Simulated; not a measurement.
# NaF6P, PBE: a self-consistent calculation at fixed positions

Program: an electronic-structure code (development build), plane waves with its own PAW datasets. The cell is strained, with displaced atoms. It was generated, and needn't be a real material.

## Input

Lengths are in Å, energies in eV and positions fractional. Keys for the starting density, mixing and convergence are left out.

```yaml
crystal:
  lattice:
    - [0.043471, 3.832795, 3.860805]
    - [3.851473, 0.051657, 3.852619]
    - [3.877327, 3.850463, 0.025803]
  atoms:
    - { symbol: Na, position: [0.507514, 0.498197, 0.494568] }
    - { symbol: F, position: [0.810228, 0.207931, 0.190281] }
    - { symbol: F, position: [0.202537, 0.802931, 0.193789] }
    - { symbol: F, position: [0.210124, 0.808961, 0.771605] }
    - { symbol: F, position: [0.791289, 0.212188, 0.789561] }
    - { symbol: F, position: [0.229572, 0.194375, 0.791526] }
    - { symbol: F, position: [0.802199, 0.774641, 0.210685] }
    - { symbol: P, position: [0.992159, 0.987866, 0.00342] }
kpoints:
  mp_grid: { grid: [4, 4, 4], shift: [0.0, 0.5, 0.0] }
magnetization:
  spin_polarized: false
scf:
  occupations: { method: fermi_dirac }
  lower_state_search: "off"
hamiltonian:
  pseudopotentials: { kind: paw }
  xc: pbe
basis:
  ecutwfc: 420
```

## Result

- Free energy: -7096.6796 eV per cell, -887.0849 eV per atom (its zero depends on the PAW datasets)
- Energy extrapolated to zero smearing: -7096.6796 eV per cell
- Valence electrons: 56
- k-points at the start of the run: 32
- Spin: not polarised

Electrons near each atom are the smooth valence density's integral over a sphere (radii in Å: Na 1.40, F 0.96, P 1.39). The spheres may overlap, only waves up to 11 Å⁻¹ are summed, and the values aren't ionic charges.

| Atom | Electrons |
|---|---|
| Na 1 | 8.41 |
| F 2 | 6.89 |
| F 3 | 6.92 |
| F 4 | 6.87 |
| F 5 | 6.87 |
| F 6 | 6.81 |
| F 7 | 6.89 |
| P 8 | 11.93 |

Long-wave Fourier components of the smooth valence density, as its integral over the cell times exp(-iG·r), in electrons:

| h k l | d, Å | Re | Im |
|---|---|---|---|
| 1 1 1 | 4.474 | 4.83 | 0.25 |
| 0 0 1 | 4.434 | 5.16 | 0.33 |
| 1 0 0 | 4.407 | 5.27 | -0.08 |
| 0 1 0 | 4.394 | 5.66 | -0.05 |
| 1 1 0 | 3.844 | 22.7 | -1.71 |
| 0 1 1 | 3.842 | 23.4 | 0.92 |
| 1 0 1 | 3.815 | 23.3 | -1.38 |
| 1 1 2 | 2.732 | 0.35 | -1.64 |
| 1 2 1 | 2.723 | -0.02 | -0.35 |
| 2 1 1 | 2.720 | -0.16 | -0.15 |
| 1 0 -1 | 2.711 | 0.09 | 1.66 |
| 0 1 -1 | 2.696 | 0.06 | -1.87 |
| 1 -1 0 | 2.683 | 0.55 | -2.90 |
| 1 2 2 | 2.332 | -7.17 | -0.39 |

This state isn't known to be the ground state.
